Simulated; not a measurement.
# CuO6TeBa2, r2SCAN +U: a self-consistent calculation at fixed positions

Program: an electronic-structure code (development build), plane waves with its own PAW datasets. The cell matches entry 1521262 of the Crystallography Open Database, at 1.019 times its volume per atom.

## Input

Lengths are in Å, energies in eV and positions fractional. Keys for the starting density, mixing and convergence are left out.

```yaml
crystal:
  lattice:
    - [0.0, 5.624772, 0.0]
    - [5.624772, 0.0, 0.0]
    - [2.812386, 2.812386, -4.347946]
  atoms:
    - { symbol: Cu, position: [0.0, 0.0, 0.0] }
    - { symbol: O, position: [0.244, 0.263, 0.0] }
    - { symbol: O, position: [0.263, 0.756, 0.0] }
    - { symbol: O, position: [0.756, 0.737, 0.0] }
    - { symbol: O, position: [0.737, 0.244, 0.0] }
    - { symbol: Te, position: [0.5, 0.5, 0.0] }
    - { symbol: O, position: [0.281, 0.281, 0.438] }
    - { symbol: O, position: [0.719, 0.719, 0.562] }
    - { symbol: Ba, position: [0.75, 0.25, 0.5] }
    - { symbol: Ba, position: [0.25, 0.75, 0.5] }
kpoints:
  mp_grid: { grid: [4, 4, 4], shift: [0.0, 0.0, 0.0] }
magnetization:
  spin_polarized: true
scf:
  occupations: { method: fermi_dirac, width: 0.0215 }
hamiltonian:
  pseudopotentials: { kind: paw }
  xc: r2scan
  hubbard:
    projectors: all-electron-ortho-atomic
    sites:
      - { species: Cu, l: d, u_eff: 6.34 }
      - { species: O, l: p, u_eff: 0.0 }
    v: [{ species: [Cu, O], l: [d, p], v: 1.45, r_cut: 2.421 }]
basis:
  ecutwfc: 500
```

## Result

- Free energy: -28970.1483 eV per cell, -2897.0148 eV per atom (its zero depends on the PAW datasets)
- Energy extrapolated to zero smearing: -28970.1483 eV per cell
- Valence electrons: 91
- k-points at the start of the run: 36 (the crystal's symmetry wasn't imposed)
- Spin: collinear
- Total spin moment of the cell: about 1.0 μB

Electrons near each atom are the smooth valence density's integral over a sphere (radii in Å: Cu 1.40, O 0.95, Te 1.40, Ba 1.40). The spheres may overlap, only waves up to 11 Å⁻¹ are summed, and the values aren't ionic charges. The spin moments are the program's own, from other spheres that don't overlap.

| Atom | Electrons | Spin moment, μB |
|---|---|---|
| Cu 1 | 18.52 | 0.75 |
| O 2 | 5.76 | 0.04 |
| O 3 | 5.76 | 0.04 |
| O 4 | 5.76 | 0.04 |
| O 5 | 5.76 | 0.04 |
| Te 6 | 15.19 | 0.01 |
| O 7 | 5.77 | 0.03 |
| O 8 | 5.77 | 0.03 |
| Ba 9 | 7.38 | 0.00 |
| Ba 10 | 7.38 | 0.00 |

Long-wave Fourier components of the smooth valence density, as its integral over the cell times exp(-iG·r), in electrons:

| h k l | d, Å | Re | Im |
|---|---|---|---|
| 0 1 0 | 4.723 | 1.90 | 0.00 |
| 0 1 1 | 4.723 | 1.90 | 0.00 |
| 1 0 0 | 4.723 | 1.90 | 0.00 |
| 1 0 1 | 4.723 | 1.90 | 0.00 |
| 0 0 1 | 4.348 | 28.0 | 0.00 |
| 1 1 1 | 3.977 | 26.9 | 0.00 |
| 1 -1 0 | 3.977 | 26.9 | 0.00 |
| 1 1 0 | 2.935 | 21.3 | 0.00 |
| 1 1 2 | 2.935 | 21.3 | 0.00 |
| 1 -1 1 | 2.935 | 21.3 | 0.00 |
| 1 -1 -1 | 2.935 | 21.3 | 0.00 |
| 0 2 1 | 2.812 | 20.1 | 0.00 |
| 2 0 1 | 2.812 | 20.1 | 0.00 |
| 0 1 2 | 2.577 | 9.53 | 0.00 |

This state isn't known to be the ground state.
